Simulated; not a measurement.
# Ti2O4H4, PBE: a self-consistent calculation at fixed positions

Program: an electronic-structure code (development build), plane waves with its own PAW datasets. The cell is a known structure type with other elements put in, at an estimated volume. It was generated, and needn't be a real material.

## Input

Lengths are in Å, energies in eV and positions fractional. Keys for the starting density, mixing and convergence are left out.

```yaml
crystal:
  lattice:
    - [1.54422929, 2.67468518, 0.0]
    - [-1.54422929, 2.67468518, 4.68860974]
    - [3.08845858, 0.0, 4.68860974]
  atoms:
    - { symbol: Ti, position: [0.0, 0.0, 0.0] }
    - { symbol: Ti, position: [0.5, 0.5, 0.5] }
    - { symbol: O, position: [0.10935, 0.55735, 0.22395] }
    - { symbol: O, position: [0.60935, 0.05735, 0.72395] }
    - { symbol: O, position: [0.39065, 0.94265, 0.27605] }
    - { symbol: O, position: [0.89065, 0.44265, 0.77605] }
    - { symbol: H, position: [0.20805, 0.43035, 0.15355] }
    - { symbol: H, position: [0.70805, 0.93035, 0.65355] }
    - { symbol: H, position: [0.29195, 0.06965, 0.34645] }
    - { symbol: H, position: [0.79195, 0.56965, 0.84645] }
  symmetry: { detect: false, time_reversal: true }
kpoints:
  mp_grid: { grid: [6, 4, 4], shift: [0.5, 0.5, 0.5] }
magnetization:
  spin_polarized: true
scf:
  occupations: { method: gaussian, width: 0.0343 }
  lower_state_search: "off"
hamiltonian:
  pseudopotentials: { kind: paw }
  xc: pbe
basis:
  ecutwfc: 420
```

## Result

- Free energy: -7335.2678 eV per cell, -733.5268 eV per atom (its zero depends on the PAW datasets)
- Energy extrapolated to zero smearing: -7335.2664 eV per cell
- Valence electrons: 52
- k-points at the start of the run: 48
- Spin: collinear
- Total spin moment of the cell: about 0.0 μB

Electrons near each atom are the smooth valence density's integral over a sphere (radii in Å: Ti 1.40, O 0.95, H 0.66). The spheres may overlap, only waves up to 11 Å⁻¹ are summed, and the values aren't ionic charges. The spin moments are the program's own, from other spheres that don't overlap.

| Atom | Electrons | Spin moment, μB |
|---|---|---|
| Ti 1 | 11.66 | -0.91 |
| Ti 2 | 11.66 | 0.91 |
| O 3 | 5.98 | 0.00 |
| O 4 | 5.98 | 0.00 |
| O 5 | 5.98 | 0.00 |
| O 6 | 5.98 | 0.00 |
| H 7 | 1.15 | 0.00 |
| H 8 | 1.15 | 0.00 |
| H 9 | 1.15 | 0.00 |
| H 10 | 1.15 | 0.00 |

Long-wave Fourier components of the smooth valence density, as its integral over the cell times exp(-iG·r), in electrons:

| h k l | d, Å | Re | Im |
|---|---|---|---|
| 0 1 1 | 4.689 | 20.7 | 0.00 |
| 1 1 0 | 2.675 | 4.08 | 0.00 |
| 0 1 -1 | 2.675 | 4.93 | 0.00 |
| 1 0 1 | 2.675 | 4.08 | 0.00 |
| 0 2 2 | 2.344 | -1.40 | 0.00 |
| 1 0 -1 | 2.323 | 24.3 | 0.00 |
| 1 2 1 | 2.323 | -1.91 | 0.00 |
| 0 0 2 | 2.323 | -2.61 | 0.00 |
| 0 2 0 | 2.323 | 23.8 | 0.00 |
| 1 -1 0 | 2.323 | -1.91 | 0.00 |
| 1 1 2 | 2.323 | 24.3 | 0.00 |
| 1 -1 -2 | 1.763 | 15.1 | 0.00 |
| 1 3 2 | 1.763 | 9.98 | 0.00 |
| 0 1 3 | 1.763 | 10.5 | 0.00 |

This state isn't known to be the ground state.
